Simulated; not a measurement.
# Br4Ge2As4, PBE: a self-consistent calculation at fixed positions

Program: an electronic-structure code (development build), plane waves with its own PAW datasets. The cell is a known structure type with other elements put in, at an estimated volume. It was generated, and needn't be a real material.

## Input

Lengths are in Å, energies in eV and positions fractional. Keys for the starting density, mixing and convergence are left out.

```yaml
crystal:
  lattice:
    - [0.0, 0.0, 6.347989]
    - [6.690815, -3.530059, 3.173994]
    - [6.690815, 3.530059, -3.173994]
  atoms:
    - { symbol: Br, position: [0.34, 0.0129, 0.6929] }
    - { symbol: Br, position: [0.66, 0.9871, 0.3071] }
    - { symbol: Br, position: [0.16, 0.6929, 0.0129] }
    - { symbol: Br, position: [0.84, 0.3071, 0.9871] }
    - { symbol: Ge, position: [0.25, 0.5, 0.5] }
    - { symbol: Ge, position: [0.75, 0.5, 0.5] }
    - { symbol: As, position: [0.3252, 0.773, 0.4234] }
    - { symbol: As, position: [0.6748, 0.227, 0.5766] }
    - { symbol: As, position: [0.1748, 0.4234, 0.773] }
    - { symbol: As, position: [0.8252, 0.5766, 0.227] }
kpoints:
  mp_grid: { grid: [4, 3, 3], shift: [0.5, 0.5, 0.5] }
magnetization:
  spin_polarized: false
scf:
  occupations: { method: fermi_dirac, width: 0.0292 }
  lower_state_search: "off"
hamiltonian:
  pseudopotentials: { kind: paw }
  xc: pbe
basis:
  ecutwfc: 420
```

## Result

- Free energy: -39144.2839 eV per cell, -3914.4284 eV per atom (its zero depends on the PAW datasets)
- Energy extrapolated to zero smearing: -39144.2779 eV per cell
- Valence electrons: 116
- k-points at the start of the run: 12
- Spin: not polarised

Electrons near each atom are the smooth valence density's integral over a sphere (radii in Å: Br 1.40, Ge 1.40, As 1.40). The spheres may overlap, only waves up to 11 Å⁻¹ are summed, and the values aren't ionic charges.

| Atom | Electrons |
|---|---|
| Br 1 | 5.88 |
| Br 2 | 5.88 |
| Br 3 | 5.88 |
| Br 4 | 5.88 |
| Ge 5 | 13.24 |
| Ge 6 | 13.24 |
| As 7 | 13.75 |
| As 8 | 13.75 |
| As 9 | 13.75 |
| As 10 | 13.75 |

Long-wave Fourier components of the smooth valence density, as its integral over the cell times exp(-iG·r), in electrons:

| h k l | d, Å | Re | Im |
|---|---|---|---|
| 0 1 1 | 6.691 | 36.8 | 0.00 |
| 0 1 0 | 6.244 | -37.5 | 0.00 |
| 0 0 1 | 6.244 | -37.5 | 0.00 |
| 1 1 1 | 3.857 | -25.0 | 0.00 |
| 1 2 0 | 3.857 | 25.0 | 0.00 |
| 1 -1 -1 | 3.857 | 25.0 | 0.00 |
| 1 0 -2 | 3.857 | -25.0 | 0.00 |
| 0 1 2 | 3.771 | -24.1 | 0.00 |
| 0 2 1 | 3.771 | -24.1 | 0.00 |
| 0 1 -1 | 3.530 | -10.8 | 0.00 |
| 0 2 2 | 3.345 | -24.3 | 0.00 |
| 2 1 -1 | 3.174 | 33.5 | 0.00 |
| 0 2 0 | 3.122 | 13.5 | 0.00 |
| 0 0 2 | 3.122 | 13.5 | 0.00 |

This state isn't known to be the ground state.
